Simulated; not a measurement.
# LuBr6RuBa2, r2SCAN: a self-consistent calculation at fixed positions

Program: an electronic-structure code (development build), plane waves with its own PAW datasets. The cell is a known structure type with other elements put in, at an estimated volume. It was generated, and needn't be a real material.

## Input

Lengths are in Å, energies in eV and positions fractional. Keys for the starting density, mixing and convergence are left out.

```yaml
crystal:
  lattice:
    - [0.0, 5.149717, 5.149717]
    - [5.149717, 0.0, 5.149717]
    - [5.149717, 5.149717, 0.0]
  atoms:
    - { symbol: Lu, position: [0.0, 0.0, 0.0] }
    - { symbol: Br, position: [0.7369, 0.2631, 0.2631] }
    - { symbol: Br, position: [0.2631, 0.7369, 0.2631] }
    - { symbol: Br, position: [0.2631, 0.7369, 0.7369] }
    - { symbol: Br, position: [0.7369, 0.2631, 0.7369] }
    - { symbol: Br, position: [0.2631, 0.2631, 0.7369] }
    - { symbol: Br, position: [0.7369, 0.7369, 0.2631] }
    - { symbol: Ru, position: [0.5, 0.5, 0.5] }
    - { symbol: Ba, position: [0.25, 0.25, 0.25] }
    - { symbol: Ba, position: [0.75, 0.75, 0.75] }
kpoints:
  mp_grid: { grid: [3, 3, 3], shift: [0.0, 0.0, 0.0] }
magnetization:
  spin_polarized: false
scf:
  occupations: { method: fermi_dirac }
  lower_state_search: "off"
hamiltonian:
  pseudopotentials: { kind: paw }
  xc: r2scan
basis:
  ecutwfc: 500
```

## Result

- Free energy: -49332.7217 eV per cell, -4933.2722 eV per atom (its zero depends on the PAW datasets)
- Energy extrapolated to zero smearing: -49332.6178 eV per cell
- Valence electrons: 103
- k-points at the start of the run: 4
- Spin: not polarised

Electrons near each atom are the smooth valence density's integral over a sphere (radii in Å: Lu 1.40, Br 1.40, Ru 1.40, Ba 1.40). The spheres may overlap, only waves up to 11 Å⁻¹ are summed, and the values aren't ionic charges.

| Atom | Electrons |
|---|---|
| Lu 1 | 23.02 |
| Br 2 | 6.30 |
| Br 3 | 6.30 |
| Br 4 | 6.30 |
| Br 5 | 6.30 |
| Br 6 | 6.30 |
| Br 7 | 6.30 |
| Ru 8 | 15.62 |
| Ba 9 | 7.29 |
| Ba 10 | 7.29 |

Long-wave Fourier components of the smooth valence density, as its integral over the cell times exp(-iG·r), in electrons:

| h k l | d, Å | Re | Im |
|---|---|---|---|
| 0 0 1 | 5.946 | 5.44 | 0.00 |
| 0 1 0 | 5.946 | 5.44 | 0.00 |
| 1 0 0 | 5.946 | 5.44 | 0.00 |
| 1 1 1 | 5.946 | 5.44 | 0.00 |
| 0 1 1 | 5.150 | 32.5 | 0.00 |
| 1 0 1 | 5.150 | 32.5 | 0.00 |
| 1 1 0 | 5.150 | 32.5 | 0.00 |
| 0 1 -1 | 3.641 | 31.8 | 0.00 |
| 1 0 -1 | 3.641 | 31.8 | 0.00 |
| 1 1 2 | 3.641 | 31.8 | 0.00 |
| 1 2 1 | 3.641 | 31.8 | 0.00 |
| 1 -1 0 | 3.641 | 31.8 | 0.00 |
| 2 1 1 | 3.641 | 31.8 | 0.00 |
| 0 1 2 | 3.105 | 7.87 | 0.00 |

This state isn't known to be the ground state.
